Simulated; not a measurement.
# W2Ru2O8, PBE: a self-consistent calculation at fixed positions

Program: an electronic-structure code (development build), plane waves with its own PAW datasets. The cell is a known structure type with other elements put in, then strained and with its atoms displaced. It was generated, and needn't be a real material.

## Input

Lengths are in Å, energies in eV and positions fractional. Keys for the starting density, mixing and convergence are left out.

```yaml
crystal:
  lattice:
    - [4.606682, -0.058221, 0.029]
    - [-0.054534, 5.411475, -0.070662]
    - [0.314261, -0.111818, 4.999172]
  atoms:
    - { symbol: W, position: [0.995859, 0.171696, 0.25017] }
    - { symbol: W, position: [0.012085, 0.803057, 0.74209] }
    - { symbol: Ru, position: [0.505386, 0.667412, 0.240942] }
    - { symbol: Ru, position: [0.489877, 0.314723, 0.737708] }
    - { symbol: O, position: [0.246046, 0.402697, 0.376965] }
    - { symbol: O, position: [0.764022, 0.399675, 0.114918] }
    - { symbol: O, position: [0.767535, 0.594813, 0.611188] }
    - { symbol: O, position: [0.240742, 0.595119, 0.883733] }
    - { symbol: O, position: [0.202009, 0.913992, 0.425935] }
    - { symbol: O, position: [0.764966, 0.893322, 0.082636] }
    - { symbol: O, position: [0.752481, 0.126792, 0.583786] }
    - { symbol: O, position: [0.216726, 0.109672, 0.93765] }
kpoints:
  mp_grid: { grid: [4, 4, 4], shift: [0.5, 0.0, 0.0] }
magnetization:
  spin_polarized: false
scf:
  occupations: { method: methfessel_paxton, width: 0.0126 }
  lower_state_search: "off"
hamiltonian:
  pseudopotentials: { kind: paw }
  xc: pbe
basis:
  ecutwfc: 420
```

## Result

- Free energy: -37060.7693 eV per cell, -3088.3974 eV per atom (its zero depends on the PAW datasets)
- Energy extrapolated to zero smearing: -37060.7694 eV per cell
- Valence electrons: 108
- k-points at the start of the run: 32
- Spin: not polarised

Electrons near each atom are the smooth valence density's integral over a sphere (radii in Å: W 1.40, Ru 1.40, O 0.95). The spheres may overlap, only waves up to 11 Å⁻¹ are summed, and the values aren't ionic charges.

| Atom | Electrons |
|---|---|
| W 1 | 13.93 |
| W 2 | 13.91 |
| Ru 3 | 15.70 |
| Ru 4 | 16.04 |
| O 5 | 5.85 |
| O 6 | 5.81 |
| O 7 | 5.89 |
| O 8 | 5.86 |
| O 9 | 5.89 |
| O 10 | 5.88 |
| O 11 | 5.94 |
| O 12 | 5.92 |

Long-wave Fourier components of the smooth valence density, as its integral over the cell times exp(-iG·r), in electrons:

| h k l | d, Å | Re | Im |
|---|---|---|---|
| 0 1 0 | 5.408 | -4.05 | -1.41 |
| 0 0 1 | 4.995 | -0.52 | -0.69 |
| 1 0 0 | 4.595 | -0.17 | -0.58 |
| 0 1 -1 | 3.734 | -2.14 | 1.96 |
| 0 1 1 | 3.608 | 2.14 | 0.62 |
| 1 -1 0 | 3.537 | 17.9 | -1.87 |
| 1 0 1 | 3.504 | 1.34 | -0.57 |
| 1 1 0 | 3.467 | 17.2 | 1.12 |
| 1 0 -1 | 3.272 | -1.63 | 0.00 |
| 1 -1 1 | 2.995 | 31.5 | -0.38 |
| 1 1 1 | 2.889 | -31.4 | -3.21 |
| 1 1 -1 | 2.809 | 26.0 | -0.49 |
| 1 -1 -1 | 2.789 | -25.9 | 6.52 |
| 0 2 0 | 2.704 | -9.65 | -2.96 |

This state isn't known to be the ground state.
